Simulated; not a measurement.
# YbGe2Pd2, r2SCAN: a self-consistent calculation at fixed positions

Program: an electronic-structure code (development build), plane waves with its own PAW datasets. The cell matches entry 1540945 of the Crystallography Open Database, at 0.986 times its volume per atom.

## Input

Lengths are in Å, energies in eV and positions fractional. Keys for the starting density, mixing and convergence are left out.

```yaml
crystal:
  lattice:
    - [0.0, 4.263458, 0.0]
    - [4.263458, 0.0, 0.0]
    - [2.131729, 2.131729, -4.976406]
  atoms:
    - { symbol: Yb, position: [0.0, 0.0, 0.0] }
    - { symbol: Ge, position: [0.375, 0.375, 0.25] }
    - { symbol: Ge, position: [0.625, 0.625, 0.75] }
    - { symbol: Pd, position: [0.75, 0.25, 0.5] }
    - { symbol: Pd, position: [0.25, 0.75, 0.5] }
kpoints:
  mp_grid: { grid: [5, 5, 4], shift: [0.0, 0.0, 0.0] }
magnetization:
  spin_polarized: false
scf:
  occupations: { method: tetrahedron }
  lower_state_search: standard
hamiltonian:
  pseudopotentials: { kind: paw }
  xc: r2scan
basis:
  ecutwfc: 500
```

## Result

- Free energy: -36386.9445 eV per cell, -7277.3889 eV per atom (its zero depends on the PAW datasets)
- Valence electrons: 88
- k-points at the start of the run: 33
- Spin: not polarised

Electrons near each atom are the smooth valence density's integral over a sphere (radii in Å: Yb 1.40, Ge 1.40, Pd 1.40). The spheres may overlap, only waves up to 11 Å⁻¹ are summed, and the values aren't ionic charges.

| Atom | Electrons |
|---|---|
| Yb 1 | 21.94 |
| Ge 2 | 13.32 |
| Ge 3 | 13.32 |
| Pd 4 | 17.61 |
| Pd 5 | 17.61 |

Long-wave Fourier components of the smooth valence density, as its integral over the cell times exp(-iG·r), in electrons:

| h k l | d, Å | Re | Im |
|---|---|---|---|
| 0 0 1 | 4.976 | -10.1 | 0.00 |
| 0 1 0 | 3.919 | 3.13 | 0.00 |
| 0 1 1 | 3.919 | 3.13 | 0.00 |
| 1 0 0 | 3.919 | 3.13 | 0.00 |
| 1 0 1 | 3.919 | 3.13 | 0.00 |
| 1 1 1 | 3.015 | 12.4 | 0.00 |
| 1 -1 0 | 3.015 | 12.4 | 0.00 |
| 0 1 2 | 2.618 | 27.6 | 0.00 |
| 0 1 -1 | 2.618 | 27.6 | 0.00 |
| 1 0 2 | 2.618 | 27.6 | 0.00 |
| 1 0 -1 | 2.618 | 27.6 | 0.00 |
| 1 1 0 | 2.579 | 35.2 | 0.00 |
| 1 1 2 | 2.579 | 35.2 | 0.00 |
| 1 -1 1 | 2.579 | 35.2 | 0.00 |

This state isn't known to be the ground state.
